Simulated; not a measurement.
# GeFe2As2, PBE0: a self-consistent calculation at fixed positions

Program: an electronic-structure code (development build), plane waves with its own PAW datasets. The cell is a known structure type with other elements put in, at an estimated volume. It was generated, and needn't be a real material.

## Input

Lengths are in Å, energies in eV and positions fractional. Keys for the starting density, mixing and convergence are left out.

```yaml
crystal:
  lattice:
    - [-2.640889, 2.622401, 0.0]
    - [0.0, 2.622401, 6.096357]
    - [2.640889, 2.622401, 0.0]
  atoms:
    - { symbol: Ge, position: [0.0, 0.0, 0.0] }
    - { symbol: Fe, position: [0.75, 0.5, 0.25] }
    - { symbol: Fe, position: [0.25, 0.5, 0.75] }
    - { symbol: As, position: [0.64583, 0.70834, 0.64583] }
    - { symbol: As, position: [0.35417, 0.29166, 0.35417] }
kpoints:
  mp_grid: { grid: [3, 2, 3], shift: [0, 0, 0] }
magnetization:
  spin_polarized: false
scf:
  occupations: { method: fermi_dirac }
hamiltonian:
  pseudopotentials: { kind: paw }
  xc: pbe0
basis:
  ecutwfc: 420
```

## Result

The hybrid ran on the mesh above. Its free energy and density were then corrected to a 5×3×5 mesh, by adding the change that a PBE run showed between the two meshes.

- Free energy: -22964.1882 eV per cell, -4592.8376 eV per atom (its zero depends on the PAW datasets)
- Valence electrons: 76
- k-points at the start of the run: 8
- Spin: not polarised

Electrons near each atom are the smooth valence density's integral over a sphere (radii in Å: Ge 1.40, Fe 1.40, As 1.40). The spheres may overlap, only waves up to 11 Å⁻¹ are summed, and the values aren't ionic charges.

| Atom | Electrons |
|---|---|
| Ge 1 | 12.28 |
| Fe 2 | 16.44 |
| Fe 3 | 16.44 |
| As 4 | 14.57 |
| As 5 | 14.57 |

Long-wave Fourier components of the smooth valence density, as its integral over the cell times exp(-iG·r), in electrons:

| h k l | d, Å | Re | Im |
|---|---|---|---|
| 0 1 0 | 6.096 | -23.9 | 0.00 |
| 0 0 1 | 3.559 | -3.15 | 0.00 |
| 0 1 1 | 3.559 | -3.15 | 0.00 |
| 1 0 0 | 3.559 | -3.15 | 0.00 |
| 1 1 0 | 3.559 | -3.15 | 0.00 |
| 0 2 0 | 3.048 | 15.3 | 0.00 |
| 0 1 -1 | 2.745 | 26.5 | 0.00 |
| 0 2 1 | 2.745 | 26.5 | 0.00 |
| 1 2 0 | 2.745 | 26.5 | 0.00 |
| 1 -1 0 | 2.745 | 26.5 | 0.00 |
| 1 0 -1 | 2.641 | 5.94 | 0.00 |
| 1 1 1 | 2.622 | 5.92 | 0.00 |
| 1 1 -1 | 2.423 | 23.8 | 0.00 |
| 1 -1 -1 | 2.423 | 23.8 | 0.00 |

This state isn't known to be the ground state.
